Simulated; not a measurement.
# CH2, r2SCAN: a self-consistent calculation at fixed positions

Program: an electronic-structure code (development build), plane waves with its own PAW datasets. The system is an isolated atom, molecule or cluster in a periodic box.

## Input

Lengths are in Å, energies in eV and positions fractional. Keys for the starting density, mixing and convergence are left out.

```yaml
crystal:
  lattice:
    - [9.420681, 0.0, 0.0]
    - [0.0, 9.441387, 0.0]
    - [0.0, 0.0, 10.102662]
  atoms:
    - { symbol: C, position: [0.467098049, 0.446353669, 0.485065946], spin: 2.0 }
    - { symbol: H, position: [0.532901951, 0.452491537, 0.563521139], spin: 0.0 }
    - { symbol: H, position: [0.472054711, 0.553646331, 0.436478861], spin: 0.0 }
kpoints:
  mp_grid: { grid: [1, 1, 1], shift: [0.0, 0.0, 0.0] }
magnetization:
  spin_polarized: true
scf:
  occupations: { method: fermi_dirac }
hamiltonian:
  pseudopotentials: { kind: paw }
  xc: r2scan
basis:
  ecutwfc: 500
```

## Result

- Free energy: -279.3146 eV per cell, -93.1049 eV per atom (its zero depends on the PAW datasets)
- Energy extrapolated to zero smearing: -279.3146 eV per cell
- Valence electrons: 6
- k-points at the start of the run: 1
- Spin: collinear
- Total spin moment of the cell: about 2.0 μB

Electrons near each atom are the smooth valence density's integral over a sphere (radii in Å: C 1.06, H 0.66). The spheres may overlap, only waves up to 11 Å⁻¹ are summed, and the values aren't ionic charges. The spin moments are the program's own, from other spheres that don't overlap.

| Atom | Electrons | Spin moment, μB |
|---|---|---|
| C 1 | 3.82 | 0.30 |
| H 2 | 0.98 | 0.01 |
| H 3 | 0.82 | 0.01 |

Long-wave Fourier components of the smooth valence density, as its integral over the cell times exp(-iG·r), in electrons:

| h k l | d, Å | Re | Im |
|---|---|---|---|
| 0 0 1 | 10.103 | -5.55 | -0.38 |
| 0 1 0 | 9.441 | -5.37 | -1.27 |
| 1 0 0 | 9.421 | -5.54 | -0.78 |
| 0 1 1 | 6.898 | 5.06 | 1.52 |
| 0 1 -1 | 6.898 | 4.89 | 0.85 |
| 1 0 1 | 6.890 | 4.96 | 1.08 |
| 1 0 -1 | 6.890 | 5.31 | 0.39 |
| 1 1 0 | 6.669 | 4.84 | 1.86 |
| 1 -1 0 | 6.669 | 5.10 | -0.46 |
| 1 1 1 | 5.566 | -4.40 | -2.04 |
| 1 1 -1 | 5.566 | -4.55 | -1.46 |
| 1 -1 1 | 5.566 | -4.49 | 0.11 |
| 1 -1 -1 | 5.566 | -4.97 | 0.76 |
| 0 0 2 | 5.051 | 4.40 | 0.62 |

This state isn't known to be the ground state.
